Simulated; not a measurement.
# Ru4Bi2, a composed functional: a self-consistent calculation at fixed positions

Program: an electronic-structure code (development build), plane waves with its own PAW datasets. The cell is a known structure type with other elements put in, at an estimated volume. It was generated, and needn't be a real material.

## Input

Lengths are in Å, energies in eV and positions fractional. Keys for the starting density, mixing and convergence are left out.

```yaml
crystal:
  lattice:
    - [0.0, 3.939786, 3.939786]
    - [3.939786, 0.0, 3.939786]
    - [3.939786, 3.939786, 0.0]
  atoms:
    - { symbol: Ru, position: [0.625, 0.625, 0.625] }
    - { symbol: Ru, position: [0.125, 0.625, 0.625] }
    - { symbol: Ru, position: [0.625, 0.625, 0.125] }
    - { symbol: Ru, position: [0.625, 0.125, 0.625] }
    - { symbol: Bi, position: [0.0, 0.0, 0.0] }
    - { symbol: Bi, position: [0.25, 0.25, 0.25] }
kpoints:
  mp_grid: { grid: [4, 4, 4], shift: [0.0, 0.0, 0.0] }
magnetization:
  spin_polarized: false
scf:
  occupations: { method: fermi_dirac }
  lower_state_search: "off"
hamiltonian:
  pseudopotentials: { kind: paw }
  xc: { exchange: r2scan, correlation: pbesol }
basis:
  ecutwfc: 500
```

## Result

- Free energy: -48439.9757 eV per cell, -8073.3293 eV per atom (its zero depends on the PAW datasets)
- Energy extrapolated to zero smearing: -48439.7882 eV per cell
- Valence electrons: 94
- k-points at the start of the run: 8
- Spin: not polarised

Electrons near each atom are the smooth valence density's integral over a sphere (radii in Å: Ru 1.40, Bi 1.40). The spheres may overlap, only waves up to 11 Å⁻¹ are summed, and the values aren't ionic charges.

| Atom | Electrons |
|---|---|
| Ru 1 | 14.96 |
| Ru 2 | 14.96 |
| Ru 3 | 14.96 |
| Ru 4 | 14.96 |
| Bi 5 | 12.70 |
| Bi 6 | 12.70 |

Long-wave Fourier components of the smooth valence density, as its integral over the cell times exp(-iG·r), in electrons:

| h k l | d, Å | Re | Im |
|---|---|---|---|
| 0 0 1 | 4.549 | -6.98 | 6.98 |
| 0 1 0 | 4.549 | -6.98 | 6.98 |
| 1 0 0 | 4.549 | -6.98 | 6.98 |
| 1 1 1 | 4.549 | -6.98 | -6.98 |
| 0 1 -1 | 2.786 | 14.4 | 0.00 |
| 1 0 -1 | 2.786 | 14.4 | 0.00 |
| 1 1 2 | 2.786 | 14.4 | 0.00 |
| 1 2 1 | 2.786 | 14.4 | 0.00 |
| 1 -1 0 | 2.786 | 14.4 | 0.00 |
| 2 1 1 | 2.786 | 14.4 | 0.00 |
| 0 1 2 | 2.376 | 16.4 | 16.4 |
| 0 2 1 | 2.376 | 16.4 | 16.4 |
| 1 0 2 | 2.376 | 16.4 | 16.4 |
| 1 1 -1 | 2.376 | 16.4 | -16.4 |

This state isn't known to be the ground state.
